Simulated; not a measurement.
# CaF6Cr, r2SCAN: a self-consistent calculation at fixed positions

Program: an electronic-structure code (development build), plane waves with its own PAW datasets. The cell is a known structure type with other elements put in, then strained and with its atoms displaced. It was generated, and needn't be a real material.

## Input

Lengths are in Å, energies in eV and positions fractional. Keys for the starting density, mixing and convergence are left out.

```yaml
crystal:
  lattice:
    - [3.516369, 2.016413, 2.289646]
    - [-3.514124, 2.028964, 2.275027]
    - [0.011992, -4.046228, 2.283092]
  atoms:
    - { symbol: Ca, position: [0.499316, 0.514191, 0.509557] }
    - { symbol: F, position: [0.256966, 0.897962, 0.255832] }
    - { symbol: F, position: [0.275089, 0.267594, 0.904968] }
    - { symbol: F, position: [0.887504, 0.260734, 0.262578] }
    - { symbol: F, position: [0.736852, 0.098383, 0.734651] }
    - { symbol: F, position: [0.109739, 0.749576, 0.740538] }
    - { symbol: F, position: [0.749441, 0.74552, 0.111002] }
    - { symbol: Cr, position: [0.998737, 0.997557, 0.996136] }
kpoints:
  mp_grid: { grid: [4, 4, 4], shift: [0.0, 0.0, 0.0] }
magnetization:
  spin_polarized: false
scf:
  occupations: { method: tetrahedron }
  lower_state_search: "off"
hamiltonian:
  pseudopotentials: { kind: paw }
  xc: r2scan
basis:
  ecutwfc: 500
```

## Result

- Free energy: -10069.1900 eV per cell, -1258.6488 eV per atom (its zero depends on the PAW datasets)
- Valence electrons: 66
- k-points at the start of the run: 36
- Spin: not polarised

Electrons near each atom are the smooth valence density's integral over a sphere (radii in Å: Ca 1.40, F 0.96, Cr 1.40). The spheres may overlap, only waves up to 11 Å⁻¹ are summed, and the values aren't ionic charges.

| Atom | Electrons |
|---|---|
| Ca 1 | 8.15 |
| F 2 | 6.79 |
| F 3 | 6.77 |
| F 4 | 6.77 |
| F 5 | 6.77 |
| F 6 | 6.80 |
| F 7 | 6.80 |
| Cr 8 | 16.53 |

Long-wave Fourier components of the smooth valence density, as its integral over the cell times exp(-iG·r), in electrons:

| h k l | d, Å | Re | Im |
|---|---|---|---|
| 1 0 0 | 4.552 | 11.9 | 0.20 |
| 0 1 0 | 4.544 | 13.0 | 0.93 |
| 0 0 1 | 4.542 | 12.4 | 0.16 |
| 1 -1 0 | 3.515 | 12.5 | -0.28 |
| 0 1 -1 | 3.512 | 12.6 | -0.48 |
| 1 0 -1 | 3.501 | 11.8 | 0.17 |
| 1 0 1 | 2.990 | 16.0 | -1.33 |
| 1 1 0 | 2.982 | 16.4 | 1.05 |
| 0 1 1 | 2.978 | 15.4 | -0.32 |
| 1 -1 1 | 2.787 | 12.6 | -0.76 |
| 1 1 -1 | 2.774 | 12.4 | 0.55 |
| 1 -1 -1 | 2.773 | 13.1 | -1.55 |
| 1 1 1 | 2.283 | -20.3 | 2.09 |
| 2 0 0 | 2.276 | -4.58 | 1.21 |

This state isn't known to be the ground state.
